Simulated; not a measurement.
# Au3Mg, PBE: a self-consistent calculation at fixed positions

Program: an electronic-structure code (development build), plane waves with its own PAW datasets. The cell is a known structure type with other elements put in, then strained and with its atoms displaced. It was generated, and needn't be a real material.

## Input

Lengths are in Å, energies in eV and positions fractional. Keys for the starting density, mixing and convergence are left out.

```yaml
crystal:
  lattice:
    - [0.033867, 3.084216, 3.123403]
    - [2.963665, 0.060114, 3.097156]
    - [3.058218, 3.152523, -0.03444]
  atoms:
    - { symbol: Au, position: [0.493988, 0.500209, 0.504227] }
    - { symbol: Au, position: [0.248458, 0.261536, 0.247093] }
    - { symbol: Au, position: [0.742497, 0.748052, 0.747299] }
    - { symbol: Mg, position: [0.999532, 0.98597, 0.010706] }
kpoints:
  mp_grid: { grid: [5, 5, 5], shift: [0.0, 0.0, 0.0] }
magnetization:
  spin_polarized: false
scf:
  occupations: { method: methfessel_paxton, width: 0.0251 }
  lower_state_search: "off"
hamiltonian:
  pseudopotentials: { kind: paw }
  xc: pbe
basis:
  ecutwfc: 420
```

## Result

- Free energy: -41371.6228 eV per cell, -10342.9057 eV per atom (its zero depends on the PAW datasets)
- Energy extrapolated to zero smearing: -41371.6228 eV per cell
- Valence electrons: 67
- k-points at the start of the run: 63
- Spin: not polarised

Electrons near each atom are the smooth valence density's integral over a sphere (radii in Å: Au 1.40, Mg 1.40). The spheres may overlap, only waves up to 11 Å⁻¹ are summed, and the values aren't ionic charges.

| Atom | Electrons |
|---|---|
| Au 1 | 18.28 |
| Au 2 | 18.21 |
| Au 3 | 18.21 |
| Mg 4 | 9.55 |

Long-wave Fourier components of the smooth valence density, as its integral over the cell times exp(-iG·r), in electrons:

| h k l | d, Å | Re | Im |
|---|---|---|---|
| 0 0 1 | 3.620 | -5.76 | -0.16 |
| 1 1 1 | 3.566 | -4.08 | 0.08 |
| 1 0 0 | 3.512 | -6.09 | -0.49 |
| 0 1 0 | 3.471 | -6.68 | 0.73 |
| 1 1 0 | 3.127 | -4.88 | 1.15 |
| 1 0 1 | 3.086 | -4.79 | -1.45 |
| 0 1 1 | 2.992 | -4.57 | 0.12 |
| 0 1 -1 | 2.199 | 30.4 | 0.36 |
| 1 1 2 | 2.195 | 30.5 | 0.15 |
| 2 1 1 | 2.194 | 30.4 | 1.27 |
| 1 0 -1 | 2.183 | 30.2 | 1.12 |
| 1 2 1 | 2.141 | 29.4 | 0.51 |
| 1 -1 0 | 2.104 | 28.7 | 0.69 |
| 1 1 -1 | 1.895 | -1.74 | 0.49 |

This state isn't known to be the ground state.
